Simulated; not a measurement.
# Cu3SbSe4, r2SCAN with spin-orbit coupling: a self-consistent calculation at fixed positions

Program: an electronic-structure code (development build), plane waves with its own PAW datasets. The cell matches entry 8104120 of the Crystallography Open Database, at 1.012 times its volume per atom.

## Input

Lengths are in Å, energies in eV and positions fractional. Keys for the starting density, mixing and convergence are left out.

```yaml
crystal:
  lattice:
    - [0.0, 5.683706, 0.0]
    - [5.683706, 0.0, 0.0]
    - [2.841853, 2.841853, -5.662722]
  atoms:
    - { symbol: Cu, position: [0.5, 0.5, 0.0] }
    - { symbol: Sb, position: [0.0, 0.0, 0.0] }
    - { symbol: Se, position: [0.61081, 0.61081, 0.26258] }
    - { symbol: Se, position: [0.38919, 0.87339, 0.73742] }
    - { symbol: Se, position: [0.12661, 0.12661, 0.26258] }
    - { symbol: Se, position: [0.87339, 0.38919, 0.73742] }
    - { symbol: Cu, position: [0.75, 0.25, 0.5] }
    - { symbol: Cu, position: [0.25, 0.75, 0.5] }
kpoints:
  mp_grid: { grid: [4, 4, 3], shift: [0.5, 0.5, 0.0] }
magnetization:
  noncollinear: true
  spin_orbit: true
scf:
  occupations: { method: fermi_dirac }
hamiltonian:
  pseudopotentials: { kind: paw_fr }
  xc: r2scan
basis:
  ecutwfc: 500
```

## Result

- Free energy: -48278.1542 eV per cell, -6034.7693 eV per atom (its zero depends on the PAW datasets)
- Energy extrapolated to zero smearing: -48278.1270 eV per cell
- Valence electrons: 136
- k-points at the start of the run: 16
- Spin: spinor wavefunctions, with every site's spin moment under 0.01 μB

Electrons near each atom are the smooth valence density's integral over a sphere (radii in Å: Cu 1.40, Sb 1.40, Se 1.40). The spheres may overlap, only waves up to 11 Å⁻¹ are summed, and the values aren't ionic charges.

| Atom | Electrons |
|---|---|
| Cu 1 | 18.47 |
| Sb 2 | 13.04 |
| Se 3 | 15.13 |
| Se 4 | 15.13 |
| Se 5 | 15.13 |
| Se 6 | 15.13 |
| Cu 7 | 18.54 |
| Cu 8 | 18.54 |

Long-wave Fourier components of the smooth valence density, as its integral over the cell times exp(-iG·r), in electrons:

| h k l | d, Å | Re | Im |
|---|---|---|---|
| 0 0 1 | 5.663 | -9.48 | 0.00 |
| 0 1 0 | 5.080 | -7.05 | 0.00 |
| 0 1 1 | 5.080 | -7.05 | 0.00 |
| 1 0 0 | 5.080 | -7.05 | 0.00 |
| 1 0 1 | 5.080 | -7.05 | 0.00 |
| 1 1 1 | 4.019 | -5.51 | 0.00 |
| 1 -1 0 | 4.019 | -5.51 | 0.00 |
| 1 1 0 | 3.277 | 54.8 | -45.7 |
| 1 1 2 | 3.277 | 54.8 | 45.7 |
| 1 -1 1 | 3.277 | 54.8 | -45.7 |
| 1 -1 -1 | 3.277 | 54.8 | 45.7 |
| 0 1 2 | 3.145 | -4.13 | 0.00 |
| 0 1 -1 | 3.145 | -4.13 | 0.00 |
| 1 0 2 | 3.145 | -4.13 | 0.00 |

This state isn't known to be the ground state.
